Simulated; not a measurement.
# Pb2CaHf2, r2SCAN: a self-consistent calculation at fixed positions

Program: an electronic-structure code (development build), plane waves with its own PAW datasets. The cell is a known structure type with other elements put in, at an estimated volume. It was generated, and needn't be a real material.

## Input

Lengths are in Å, energies in eV and positions fractional. Keys for the starting density, mixing and convergence are left out.

```yaml
crystal:
  lattice:
    - [0.0, 4.732079, 0.0]
    - [4.732079, 0.0, 0.0]
    - [2.366039, 2.366039, -6.09775]
  atoms:
    - { symbol: Pb, position: [0.386, 0.386, 0.228] }
    - { symbol: Pb, position: [0.614, 0.614, 0.772] }
    - { symbol: Ca, position: [0.0, 0.0, 0.0] }
    - { symbol: Hf, position: [0.75, 0.25, 0.5] }
    - { symbol: Hf, position: [0.25, 0.75, 0.5] }
kpoints:
  mp_grid: { grid: [4, 4, 3], shift: [0.5, 0.5, 0.0] }
magnetization:
  spin_polarized: false
scf:
  occupations: { method: cold, width: 0.2092 }
  lower_state_search: "off"
hamiltonian:
  pseudopotentials: { kind: paw }
  xc: r2scan
basis:
  ecutwfc: 500
```

## Result

- Free energy: -57129.5664 eV per cell, -11425.9133 eV per atom (its zero depends on the PAW datasets)
- Energy extrapolated to zero smearing: -57129.5640 eV per cell
- Valence electrons: 90
- k-points at the start of the run: 16
- Spin: not polarised

Electrons near each atom are the smooth valence density's integral over a sphere (radii in Å: Pb 1.40, Ca 1.40, Hf 1.40). The spheres may overlap, only waves up to 11 Å⁻¹ are summed, and the values aren't ionic charges.

| Atom | Electrons |
|---|---|
| Pb 1 | 12.39 |
| Pb 2 | 12.39 |
| Ca 3 | 8.30 |
| Hf 4 | 23.89 |
| Hf 5 | 23.89 |

Long-wave Fourier components of the smooth valence density, as its integral over the cell times exp(-iG·r), in electrons:

| h k l | d, Å | Re | Im |
|---|---|---|---|
| 0 0 1 | 6.098 | -34.9 | 0.00 |
| 0 1 0 | 4.412 | -8.25 | 0.00 |
| 1 0 0 | 4.412 | -8.25 | 0.00 |
| 0 1 1 | 4.412 | -8.25 | 0.00 |
| 1 0 1 | 4.412 | -8.25 | 0.00 |
| 1 1 1 | 3.346 | -14.1 | 0.00 |
| 1 -1 0 | 3.346 | -14.1 | 0.00 |
| 0 1 2 | 3.084 | 14.1 | 0.00 |
| 0 1 -1 | 3.084 | 14.1 | 0.00 |
| 1 0 2 | 3.084 | 14.1 | 0.00 |
| 1 0 -1 | 3.084 | 14.1 | 0.00 |
| 0 0 2 | 3.049 | 25.8 | 0.00 |
| 1 1 0 | 2.933 | 41.6 | 0.00 |
| 1 1 2 | 2.933 | 41.5 | 0.00 |

This state isn't known to be the ground state.
